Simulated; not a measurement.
# Sr2Cu2Cl8, a composed functional: a self-consistent calculation at fixed positions

Program: an electronic-structure code (development build), plane waves with its own PAW datasets. The cell is a known structure type with other elements put in, at an estimated volume. It was generated, and needn't be a real material.

## Input

Lengths are in Å, energies in eV and positions fractional. Keys for the starting density, mixing and convergence are left out.

```yaml
crystal:
  lattice:
    - [0.0, 6.68904651, 0.0]
    - [6.68904651, 0.0, 0.0]
    - [3.34452326, 3.34452326, -7.45136586]
  atoms:
    - { symbol: Sr, position: [0.875, 0.625, 0.75] }
    - { symbol: Sr, position: [0.125, 0.375, 0.25] }
    - { symbol: Cu, position: [0.375, 0.125, 0.75] }
    - { symbol: Cu, position: [0.625, 0.875, 0.25] }
    - { symbol: Cl, position: [0.1579, 0.2806, 0.9134] }
    - { symbol: Cl, position: [0.7806, 0.9287, 0.4134] }
    - { symbol: Cl, position: [0.4287, 0.806, 0.9134] }
    - { symbol: Cl, position: [0.306, 0.6579, 0.4134] }
    - { symbol: Cl, position: [0.8421, 0.7194, 0.0866] }
    - { symbol: Cl, position: [0.2194, 0.0713, 0.5866] }
    - { symbol: Cl, position: [0.5713, 0.194, 0.0866] }
    - { symbol: Cl, position: [0.694, 0.3421, 0.5866] }
kpoints:
  mp_grid: { grid: [3, 3, 3], shift: [0.0, 0.0, 0.0] }
magnetization:
  spin_polarized: false
scf:
  occupations: { method: methfessel_paxton, width: 0.2435 }
  lower_state_search: "off"
hamiltonian:
  pseudopotentials: { kind: paw }
  xc: { exchange: { pbe: 0.71, rpw86: 0.29 }, correlation: vwn5 }
basis:
  ecutwfc: 420
```

## Result

- Free energy: -29364.9367 eV per cell, -2447.0781 eV per atom (its zero depends on the PAW datasets)
- Energy extrapolated to zero smearing: -29364.9074 eV per cell
- Valence electrons: 114
- k-points at the start of the run: 6
- Spin: not polarised

Electrons near each atom are the smooth valence density's integral over a sphere (radii in Å: Sr 1.40, Cu 1.40, Cl 1.28). The spheres may overlap, only waves up to 11 Å⁻¹ are summed, and the values aren't ionic charges.

| Atom | Electrons |
|---|---|
| Sr 1 | 7.87 |
| Sr 2 | 7.87 |
| Cu 3 | 18.80 |
| Cu 4 | 18.80 |
| Cl 5 | 6.26 |
| Cl 6 | 6.26 |
| Cl 7 | 6.26 |
| Cl 8 | 6.26 |
| Cl 9 | 6.26 |
| Cl 10 | 6.26 |
| Cl 11 | 6.26 |
| Cl 12 | 6.26 |

Long-wave Fourier components of the smooth valence density, as its integral over the cell times exp(-iG·r), in electrons:

| h k l | d, Å | Re | Im |
|---|---|---|---|
| 0 1 0 | 6.103 | 20.0 | 0.00 |
| 0 1 1 | 6.103 | 20.0 | 0.00 |
| 1 0 0 | 6.103 | -20.0 | 0.00 |
| 1 0 1 | 6.103 | 20.0 | 0.00 |
| 1 1 0 | 3.993 | -44.9 | 0.00 |
| 1 -1 1 | 3.993 | 44.9 | 0.00 |
| 1 -1 -1 | 3.993 | -44.9 | 0.00 |
| 1 1 2 | 3.993 | 44.9 | 0.00 |
| 0 1 2 | 3.988 | -22.3 | 0.00 |
| 0 1 -1 | 3.988 | -22.3 | 0.00 |
| 1 0 2 | 3.988 | 22.3 | 0.00 |
| 1 0 -1 | 3.988 | -22.3 | 0.00 |
| 0 0 2 | 3.726 | -25.8 | 0.00 |
| 0 2 1 | 3.345 | 22.4 | 0.00 |

This state isn't known to be the ground state.
